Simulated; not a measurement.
# O4Al2Rb2, PBE: a self-consistent calculation at fixed positions

Program: an electronic-structure code (development build), plane waves with its own PAW datasets. The cell matches entry 1541490 of the Crystallography Open Database, at 1.009 times its volume per atom.

## Input

Lengths are in Å, energies in eV and positions fractional. Keys for the starting density, mixing and convergence are left out.

```yaml
crystal:
  lattice:
    - [0.0, 3.966416, 3.966416]
    - [3.966416, 0.0, 3.966416]
    - [3.966416, 3.966416, 0.0]
  atoms:
    - { symbol: O, position: [0.125, 0.125, 0.125] }
    - { symbol: O, position: [0.625, 0.125, 0.125] }
    - { symbol: O, position: [0.125, 0.125, 0.625] }
    - { symbol: O, position: [0.125, 0.625, 0.125] }
    - { symbol: Al, position: [0.0, 0.0, 0.0] }
    - { symbol: Al, position: [0.25, 0.25, 0.25] }
    - { symbol: Rb, position: [0.5, 0.5, 0.5] }
    - { symbol: Rb, position: [0.75, 0.75, 0.75] }
kpoints:
  mp_grid: { grid: [4, 4, 4], shift: [0.0, 0.0, 0.0] }
magnetization:
  spin_polarized: false
scf:
  occupations: { method: methfessel_paxton, width: 0.0862 }
  lower_state_search: "off"
hamiltonian:
  pseudopotentials: { kind: paw }
  xc: pbe
basis:
  ecutwfc: 420
```

## Result

- Free energy: -9889.3278 eV per cell, -1236.1660 eV per atom (its zero depends on the PAW datasets)
- Energy extrapolated to zero smearing: -9889.3278 eV per cell
- Valence electrons: 48
- k-points at the start of the run: 8
- Spin: not polarised

Electrons near each atom are the smooth valence density's integral over a sphere (radii in Å: O 0.95, Al 1.40, Rb 1.40). The spheres may overlap, only waves up to 11 Å⁻¹ are summed, and the values aren't ionic charges.

| Atom | Electrons |
|---|---|
| O 1 | 5.85 |
| O 2 | 5.85 |
| O 3 | 5.85 |
| O 4 | 5.85 |
| Al 5 | 5.04 |
| Al 6 | 5.04 |
| Rb 7 | 7.47 |
| Rb 8 | 7.47 |

Long-wave Fourier components of the smooth valence density, as its integral over the cell times exp(-iG·r), in electrons:

| h k l | d, Å | Re | Im |
|---|---|---|---|
| 0 0 1 | 4.580 | 3.03 | -3.03 |
| 0 1 0 | 4.580 | 3.03 | -3.03 |
| 1 0 0 | 4.580 | 3.03 | -3.03 |
| 1 1 1 | 4.580 | 3.03 | 3.03 |
| 0 1 -1 | 2.805 | 8.17 | 0.00 |
| 1 0 -1 | 2.805 | 8.17 | 0.00 |
| 1 1 2 | 2.805 | 8.17 | 0.00 |
| 1 2 1 | 2.805 | 8.17 | 0.00 |
| 1 -1 0 | 2.805 | 8.17 | 0.00 |
| 2 1 1 | 2.805 | 8.17 | 0.00 |
| 0 1 2 | 2.392 | -8.21 | -8.21 |
| 0 2 1 | 2.392 | -8.21 | -8.21 |
| 1 0 2 | 2.392 | -8.21 | -8.21 |
| 1 1 -1 | 2.392 | -8.21 | 8.21 |

This state isn't known to be the ground state.
